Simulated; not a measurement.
# GdAl2, PBE +U with spin-orbit coupling: a self-consistent calculation at fixed positions

Program: an electronic-structure code (development build), plane waves with its own PAW datasets. The cell is a known structure type with other elements put in, at an estimated volume. It was generated, and needn't be a real material.

## Input

Lengths are in Å, energies in eV and positions fractional. Keys for the starting density, mixing and convergence are left out.

```yaml
crystal:
  lattice:
    - [4.180695, 0.0, 0.0]
    - [-2.090347, 3.620592, 0.0]
    - [0.0, 0.0, 4.095556]
  atoms:
    - { symbol: Gd, position: [0.0, 0.0, 0.0], spin: 7, spin_axis: [1.0, 0.0, 0.0] }
    - { symbol: Al, position: [0.3333, 0.6667, 0.5] }
    - { symbol: Al, position: [0.6666, 0.3333, 0.5] }
kpoints:
  mp_grid: { grid: [5, 5, 5], shift: [0.0, 0.0, 0.0] }
magnetization:
  noncollinear: true
  spin_orbit: true
scf:
  occupations: { method: cold, width: 0.0238 }
hamiltonian:
  pseudopotentials: { kind: paw_fr }
  xc: pbe
  hubbard:
    projectors: all-electron-ortho-atomic
    sites: [{ species: Gd, l: f, u_eff: 2.01 }]
basis:
  ecutwfc: 420
```

## Result

- Free energy: -10418.3464 eV per cell, -3472.7821 eV per atom (its zero depends on the PAW datasets)
- Energy extrapolated to zero smearing: -10418.3464 eV per cell
- Valence electrons: 24
- k-points at the start of the run: 35
- Spin: spinor wavefunctions
- Total spin moment of the cell: about (7.0, 0.0, 0.0) μB

Electrons near each atom are the smooth valence density's integral over a sphere (radii in Å: Gd 1.40, Al 1.40). The spheres may overlap, only waves up to 11 Å⁻¹ are summed, and the values aren't ionic charges. The spin moments are the program's own, under a smooth weight round each atom that overlaps its neighbours', so an atom can show some of a neighbour's spin and they needn't add up to the total.

| Atom | Electrons | Spin moment (x, y, z), μB |
|---|---|---|
| Gd 1 | 15.72 | 6.67, 0.00, 0.00 |
| Al 2 | 2.40 | -0.03, 0.00, 0.00 |
| Al 3 | 2.40 | -0.03, 0.00, 0.00 |

Eigenvalues of the Hubbard occupation matrices (spin and orbital together):

- Gd 1 4f: 0.00 0.00 0.00 0.01 0.01 0.01 0.01 1.00 1.00 1.00 1.00 1.00 1.00 1.00

Long-wave Fourier components of the smooth valence density, as the integral over the cell of the density times exp(-iG·r), in electrons:

| h k l | d, Å | Re | Im |
|---|---|---|---|
| 0 0 1 | 4.096 | 10.4 | 0.00 |
| 0 1 0 | 3.621 | 11.0 | 0.00 |
| 1 0 0 | 3.621 | 11.0 | 0.00 |
| 1 -1 0 | 3.621 | 11.0 | 0.00 |
| 0 1 1 | 2.713 | 9.72 | 0.00 |
| 0 1 -1 | 2.713 | 9.72 | 0.00 |
| 1 0 1 | 2.713 | 9.72 | 0.00 |
| 1 0 -1 | 2.713 | 9.72 | 0.00 |
| 1 -1 1 | 2.713 | 9.72 | 0.00 |
| 1 -1 -1 | 2.713 | 9.72 | 0.00 |
| 1 1 0 | 2.090 | 6.68 | 0.00 |
| 1 -2 0 | 2.090 | 6.68 | 0.00 |
| 2 -1 0 | 2.090 | 6.68 | 0.00 |
| 0 0 2 | 2.048 | 6.58 | 0.00 |

This state isn't known to be the ground state.
